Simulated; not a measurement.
# Al8O24La8, PBE +U: a self-consistent calculation at fixed positions

Program: an electronic-structure code (development build), plane waves with its own PAW datasets. The cell is a crystal's, with a point defect. It was generated, and needn't be a real material.

## Input

Lengths are in Å, energies in eV and positions fractional. Keys for the starting density, mixing and convergence are left out.

```yaml
crystal:
  lattice:
    - [7.57958076, 0.0, 0.0]
    - [0.0, 7.57958076, 0.0]
    - [0.0, 0.0, 7.57958076]
  atoms:
    - { symbol: Al, position: [0.0, 0.0, 0.0] }
    - { symbol: Al, position: [0.0, 0.0, 0.5] }
    - { symbol: Al, position: [0.0, 0.5, 0.0] }
    - { symbol: Al, position: [0.0, 0.5, 0.5] }
    - { symbol: Al, position: [0.5, 0.0, 0.0] }
    - { symbol: Al, position: [0.5, 0.0, 0.5] }
    - { symbol: Al, position: [0.5, 0.5, 0.009619072] }
    - { symbol: Al, position: [0.5, 0.5, 0.490380928] }
    - { symbol: O, position: [0.25, 0.0, 0.0] }
    - { symbol: O, position: [0.25, 0.0, 0.5] }
    - { symbol: O, position: [0.25, 0.5, 0.0] }
    - { symbol: O, position: [0.25, 0.5, 0.5] }
    - { symbol: O, position: [0.75, 0.0, 0.0] }
    - { symbol: O, position: [0.75, 0.0, 0.5] }
    - { symbol: O, position: [0.75, 0.5, 0.0] }
    - { symbol: O, position: [0.75, 0.5, 0.5] }
    - { symbol: O, position: [0.0, 0.25, 0.0] }
    - { symbol: O, position: [0.0, 0.25, 0.5] }
    - { symbol: O, position: [0.0, 0.75, 0.0] }
    - { symbol: O, position: [0.0, 0.75, 0.5] }
    - { symbol: O, position: [0.5, 0.25, 0.0] }
    - { symbol: O, position: [0.5, 0.25, 0.5] }
    - { symbol: O, position: [0.5, 0.75, 0.0] }
    - { symbol: O, position: [0.5, 0.75, 0.5] }
    - { symbol: O, position: [0.0, 0.0, 0.25] }
    - { symbol: O, position: [0.0, 0.0, 0.75] }
    - { symbol: O, position: [0.0, 0.5, 0.25] }
    - { symbol: O, position: [0.0, 0.5, 0.75] }
    - { symbol: O, position: [0.5, 0.0, 0.25] }
    - { symbol: O, position: [0.5, 0.0, 0.75] }
    - { symbol: O, position: [0.5, 0.5, 0.25] }
    - { symbol: O, position: [0.5, 0.5, 0.75], spin: 1.0 }
    - { symbol: La, position: [0.25, 0.25, 0.25] }
    - { symbol: La, position: [0.25, 0.25, 0.75] }
    - { symbol: La, position: [0.25, 0.75, 0.25] }
    - { symbol: La, position: [0.25, 0.75, 0.75] }
    - { symbol: La, position: [0.75, 0.25, 0.25] }
    - { symbol: La, position: [0.75, 0.25, 0.75] }
    - { symbol: La, position: [0.75, 0.75, 0.25] }
    - { symbol: La, position: [0.75, 0.75, 0.75] }
kpoints:
  mp_grid: { grid: [3, 3, 3], shift: [0.5, 0.5, 0.5] }
magnetization:
  spin_polarized: true
scf:
  occupations: { method: fermi_dirac, width: 0.0101 }
hamiltonian:
  pseudopotentials: { kind: paw }
  xc: pbe
  hubbard:
    projectors: all-electron-ortho-atomic
    sites: [{ species: O, l: p, u_eff: 7.96 }]
basis:
  ecutwfc: 420
total_charge: 1
```

## Result

- Free energy: -67928.6281 eV per cell, -1698.2157 eV per atom (its zero depends on the PAW datasets)
- Energy extrapolated to zero smearing: -67928.6281 eV per cell
- Valence electrons: 255
- k-points at the start of the run: 14 (the crystal's symmetry wasn't imposed)
- Spin: collinear

Electrons near each atom are the smooth valence density's integral over a sphere (radii in Å: Al 1.40, O 0.95, La 1.40). The spheres may overlap, only waves up to 11 Å⁻¹ are summed, and the values aren't ionic charges. The spin moments are the program's own, from other spheres that don't overlap.

| Atom | Electrons | Spin moment, μB |
|---|---|---|
| Al 1 | 3.97 | 0.00 |
| Al 2 | 3.97 | 0.00 |
| Al 3 | 3.97 | 0.00 |
| Al 4 | 3.97 | 0.00 |
| Al 5 | 3.97 | 0.00 |
| Al 6 | 3.97 | 0.00 |
| Al 7 | 4.01 | 0.00 |
| Al 8 | 4.01 | 0.00 |
| O 9 | 5.91 | 0.00 |
| O 10 | 5.91 | 0.00 |
| O 11 | 5.91 | 0.01 |
| O 12 | 5.91 | 0.01 |
| O 13 | 5.91 | 0.00 |
| O 14 | 5.91 | 0.00 |
| O 15 | 5.91 | 0.01 |
| O 16 | 5.91 | 0.01 |
| O 17 | 5.91 | 0.00 |
| O 18 | 5.91 | 0.00 |
| O 19 | 5.91 | 0.00 |
| O 20 | 5.91 | 0.00 |
| O 21 | 5.91 | 0.01 |
| O 22 | 5.91 | 0.01 |
| O 23 | 5.91 | 0.01 |
| O 24 | 5.91 | 0.01 |
| O 25 | 5.91 | 0.00 |
| O 26 | 5.90 | 0.01 |
| O 27 | 5.91 | 0.01 |
| O 28 | 5.91 | 0.00 |
| O 29 | 5.91 | 0.01 |
| O 30 | 5.91 | 0.00 |
| O 31 | 5.96 | 0.00 |
| O 32 | 5.62 | 0.74 |
| La 33 | 8.02 | 0.00 |
| La 34 | 8.02 | 0.00 |
| La 35 | 8.02 | 0.00 |
| La 36 | 8.02 | 0.01 |
| La 37 | 8.02 | 0.00 |
| La 38 | 8.02 | 0.01 |
| La 39 | 8.02 | 0.00 |
| La 40 | 8.02 | 0.00 |

Long-wave Fourier components of the smooth valence density, as its integral over the cell times exp(-iG·r), in electrons:

| h k l | d, Å | Re | Im |
|---|---|---|---|
| 0 0 1 | 7.580 | 0.00 | -0.50 |
| 0 1 0 | 7.580 | 0.28 | 0.00 |
| 1 0 0 | 7.580 | 0.28 | 0.00 |
| 0 1 1 | 5.360 | 0.00 | 0.46 |
| 0 1 -1 | 5.360 | 0.00 | -0.46 |
| 1 0 1 | 5.360 | 0.00 | 0.46 |
| 1 0 -1 | 5.360 | 0.00 | -0.46 |
| 1 1 0 | 5.360 | -0.33 | 0.00 |
| 1 -1 0 | 5.360 | -0.26 | 0.00 |
| 1 1 1 | 4.376 | 0.00 | -0.52 |
| 1 1 -1 | 4.376 | 0.00 | 0.52 |
| 1 -1 1 | 4.376 | 0.00 | -0.43 |
| 1 -1 -1 | 4.376 | 0.00 | 0.43 |
| 0 0 2 | 3.790 | 5.27 | 0.00 |

This state isn't known to be the ground state.
